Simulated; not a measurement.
# Bi2CO4, Hartree-Fock: a self-consistent calculation at fixed positions

Program: an electronic-structure code (development build), plane waves with its own PAW datasets. The cell is a crystal's, with a point defect. It was generated, and needn't be a real material.

## Input

Lengths are in Å, energies in eV and positions fractional. Keys for the starting density, mixing and convergence are left out.

```yaml
crystal:
  lattice:
    - [0.004004, 3.861336, -0.001665]
    - [3.873542, 0.004007, -0.001391]
    - [1.941234, 1.93562, -6.837749]
  atoms:
    - { symbol: Bi, position: [0.013164, 0.993969, 0.989749] }
    - { symbol: Bi, position: [0.707434, 0.679087, 0.632326] }
    - { symbol: C, position: [0.324767, 0.313837, 0.322277] }
    - { symbol: O, position: [0.642068, 0.098548, 0.76955] }
    - { symbol: O, position: [0.139627, 0.590358, 0.792163] }
    - { symbol: O, position: [0.613598, 0.289697, 0.388464] }
    - { symbol: O, position: [0.031844, 0.341742, 0.376399] }
kpoints:
  mp_grid: { grid: [3, 3, 2], shift: [0, 0, 0] }
magnetization:
  spin_polarized: false
scf:
  occupations: { method: cold, width: 0.1648 }
hamiltonian:
  pseudopotentials: { kind: paw }
  xc: hf
basis:
  ecutwfc: 420
```

## Result

The hybrid ran on the mesh above. Its free energy and density were then corrected to a 5×5×3 mesh, by adding the change that a PBE run showed between the two meshes.

- Free energy: -26990.8179 eV per cell, -3855.8311 eV per atom (its zero depends on the PAW datasets)
- Valence electrons: 58
- k-points at the start of the run: 10
- Spin: not polarised

Electrons near each atom are the smooth valence density's integral over a sphere (radii in Å: Bi 1.40, C 1.06, O 0.95). The spheres may overlap, only waves up to 11 Å⁻¹ are summed, and the values aren't ionic charges.

| Atom | Electrons |
|---|---|
| Bi 1 | 12.35 |
| Bi 2 | 12.69 |
| C 3 | 5.66 |
| O 4 | 5.88 |
| O 5 | 5.85 |
| O 6 | 6.09 |
| O 7 | 6.41 |

Long-wave Fourier components of the smooth valence density, as its integral over the cell times exp(-iG·r), in electrons:

| h k l | d, Å | Re | Im |
|---|---|---|---|
| 0 0 1 | 6.836 | -3.61 | 10.6 |
| 0 1 1 | 3.728 | 0.60 | 3.85 |
| 0 1 0 | 3.726 | 0.25 | -2.88 |
| 1 0 1 | 3.717 | 3.81 | -9.47 |
| 1 0 0 | 3.715 | 6.64 | 8.45 |
| 0 0 2 | 3.418 | -1.58 | 7.19 |
| 0 1 2 | 2.953 | 23.4 | -0.33 |
| 0 1 -1 | 2.950 | 24.3 | 1.47 |
| 1 0 2 | 2.947 | 15.8 | 4.09 |
| 1 0 -1 | 2.945 | 15.1 | -6.10 |
| 1 1 1 | 2.737 | 6.26 | 0.79 |
| 1 -1 0 | 2.732 | 4.09 | 0.28 |
| 1 1 2 | 2.542 | 0.99 | -2.80 |
| 1 1 0 | 2.540 | 0.03 | 4.55 |

This state isn't known to be the ground state.
